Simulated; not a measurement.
# O4CaGeLi2, PBE: a self-consistent calculation at fixed positions

Program: an electronic-structure code (development build), plane waves with its own PAW datasets. The cell is disordered. It was generated, and needn't be a real material.

## Input

Lengths are in Å, energies in eV and positions fractional. Keys for the starting density, mixing and convergence are left out.

```yaml
crystal:
  lattice:
    - [5.070713, -0.072015, -0.566102]
    - [-0.773814, 3.6576, -0.067455]
    - [0.602192, 0.975109, 4.625179]
  atoms:
    - { symbol: O, position: [0.679408, 0.833888, 0.421626] }
    - { symbol: O, position: [0.125089, 0.572774, 0.856185] }
    - { symbol: O, position: [0.899549, 0.054496, 0.746799] }
    - { symbol: O, position: [0.133516, 0.98521, 0.982351] }
    - { symbol: Ca, position: [0.40485, 0.226514, 0.554052] }
    - { symbol: Ge, position: [0.020453, 0.64026, 0.451912] }
    - { symbol: Li, position: [0.777204, 0.33453, 0.098885] }
    - { symbol: Li, position: [0.464809, 0.752175, 0.062004] }
kpoints:
  mp_grid: { grid: [4, 5, 4], shift: [0.0, 0.5, 0.5] }
magnetization:
  spin_polarized: false
scf:
  occupations: { method: fermi_dirac }
  lower_state_search: "off"
hamiltonian:
  pseudopotentials: { kind: paw }
  xc: pbe
basis:
  ecutwfc: 420
```

## Result

- Free energy: -8784.8550 eV per cell, -1098.1069 eV per atom (its zero depends on the PAW datasets)
- Energy extrapolated to zero smearing: -8784.8068 eV per cell
- Valence electrons: 54
- k-points at the start of the run: 40
- Spin: not polarised

Electrons near each atom are the smooth valence density's integral over a sphere (radii in Å: O 0.95, Ca 1.40, Ge 1.40, Li 1.40). The spheres may overlap, only waves up to 11 Å⁻¹ are summed, and the values aren't ionic charges.

| Atom | Electrons |
|---|---|
| O 1 | 5.62 |
| O 2 | 5.59 |
| O 3 | 5.49 |
| O 4 | 5.49 |
| Ca 5 | 8.69 |
| Ge 6 | 13.12 |
| Li 7 | 3.04 |
| Li 8 | 3.14 |

Long-wave Fourier components of the smooth valence density, as the integral over the cell of the density times exp(-iG·r), in electrons:

| h k l | d, Å | Re | Im |
|---|---|---|---|
| 1 0 0 | 4.974 | 12.9 | -3.83 |
| 0 0 1 | 4.700 | -10.6 | 4.24 |
| 0 1 0 | 3.600 | 0.72 | 7.22 |
| 1 0 1 | 3.506 | 4.69 | -0.18 |
| 1 0 -1 | 3.333 | -3.38 | -7.11 |
| 1 -1 0 | 3.284 | -3.52 | -5.40 |
| 0 1 1 | 3.115 | 9.96 | -0.10 |
| 1 -1 -1 | 2.852 | 2.85 | 3.69 |
| 0 1 -1 | 2.656 | -1.28 | -5.93 |
| 1 1 0 | 2.650 | -5.21 | 11.0 |
| 1 -1 1 | 2.557 | -1.94 | 7.81 |
| 2 0 0 | 2.487 | 8.04 | -3.36 |
| 1 1 1 | 2.470 | 10.0 | -8.87 |
| 0 0 2 | 2.350 | 12.9 | 6.46 |

This state isn't known to be the ground state.
